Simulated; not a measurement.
# Ir2FeC6N6, PBE: a self-consistent calculation at fixed positions

Program: an electronic-structure code (development build), plane waves with its own PAW datasets. The cell is a known structure type with other elements put in, then strained and with its atoms displaced. It was generated, and needn't be a real material.

## Input

Lengths are in Å, energies in eV and positions fractional. Keys for the starting density, mixing and convergence are left out.

```yaml
crystal:
  lattice:
    - [0.013788, 5.34192, 5.258115]
    - [5.294632, 0.026512, 5.245391]
    - [5.265278, 5.299841, 0.055866]
  atoms:
    - { symbol: Ir, position: [0.505797, 0.501764, 0.50157] }
    - { symbol: Ir, position: [0.241584, 0.274083, 0.23483] }
    - { symbol: Fe, position: [0.984064, 0.004131, 0.002979] }
    - { symbol: C, position: [0.822451, 0.168218, 0.202469] }
    - { symbol: C, position: [0.811093, 0.188771, 0.802349] }
    - { symbol: C, position: [0.203918, 0.810929, 0.800973] }
    - { symbol: C, position: [0.184818, 0.821895, 0.187334] }
    - { symbol: C, position: [0.813527, 0.810539, 0.175693] }
    - { symbol: C, position: [0.197343, 0.179247, 0.820136] }
    - { symbol: "N", position: [0.681994, 0.298716, 0.319652] }
    - { symbol: "N", position: [0.688222, 0.303143, 0.695804] }
    - { symbol: "N", position: [0.314662, 0.693439, 0.690875] }
    - { symbol: "N", position: [0.315679, 0.686007, 0.312666] }
    - { symbol: "N", position: [0.689395, 0.68331, 0.312319] }
    - { symbol: "N", position: [0.320321, 0.308176, 0.69501] }
kpoints:
  mp_grid: { grid: [3, 3, 3], shift: [0.0, 0.5, 0.0] }
magnetization:
  spin_polarized: false
scf:
  occupations: { method: methfessel_paxton, width: 0.0642 }
  lower_state_search: "off"
hamiltonian:
  pseudopotentials: { kind: paw }
  xc: pbe
basis:
  ecutwfc: 420
```

## Result

- Free energy: -32143.7477 eV per cell, -2142.9165 eV per atom (its zero depends on the PAW datasets)
- Energy extrapolated to zero smearing: -32143.7429 eV per cell
- Valence electrons: 104
- k-points at the start of the run: 14
- Spin: not polarised

Electrons near each atom are the smooth valence density's integral over a sphere (radii in Å: Ir 1.40, Fe 1.40, C 1.06, N 1.02). The spheres may overlap, only waves up to 11 Å⁻¹ are summed, and the values aren't ionic charges.

| Atom | Electrons |
|---|---|
| Ir 1 | 16.62 |
| Ir 2 | 15.24 |
| Fe 3 | 16.66 |
| C 4 | 4.04 |
| C 5 | 4.34 |
| C 6 | 4.37 |
| C 7 | 3.83 |
| C 8 | 4.06 |
| C 9 | 3.98 |
| N 10 | 5.06 |
| N 11 | 5.28 |
| N 12 | 5.31 |
| N 13 | 4.98 |
| N 14 | 5.16 |
| N 15 | 5.09 |

Long-wave Fourier components of the smooth valence density, as its integral over the cell times exp(-iG·r), in electrons:

| h k l | d, Å | Re | Im |
|---|---|---|---|
| 1 1 1 | 6.120 | -3.03 | 16.3 |
| 1 0 0 | 6.098 | -2.47 | -12.7 |
| 0 1 0 | 6.079 | -3.33 | -14.7 |
| 0 0 1 | 6.034 | -1.10 | -14.2 |
| 1 0 1 | 5.307 | 33.6 | -2.90 |
| 0 1 1 | 5.273 | 33.3 | 0.05 |
| 1 1 0 | 5.223 | 33.7 | 2.06 |
| 2 1 1 | 3.747 | 30.4 | 1.40 |
| 1 -1 0 | 3.746 | 30.3 | 3.63 |
| 1 1 2 | 3.735 | 29.5 | 0.86 |
| 1 2 1 | 3.726 | 30.0 | -2.56 |
| 0 1 -1 | 3.699 | 30.0 | -2.60 |
| 1 0 -1 | 3.696 | 30.3 | 0.98 |
| 2 0 1 | 3.206 | -1.33 | 12.6 |

This state isn't known to be the ground state.
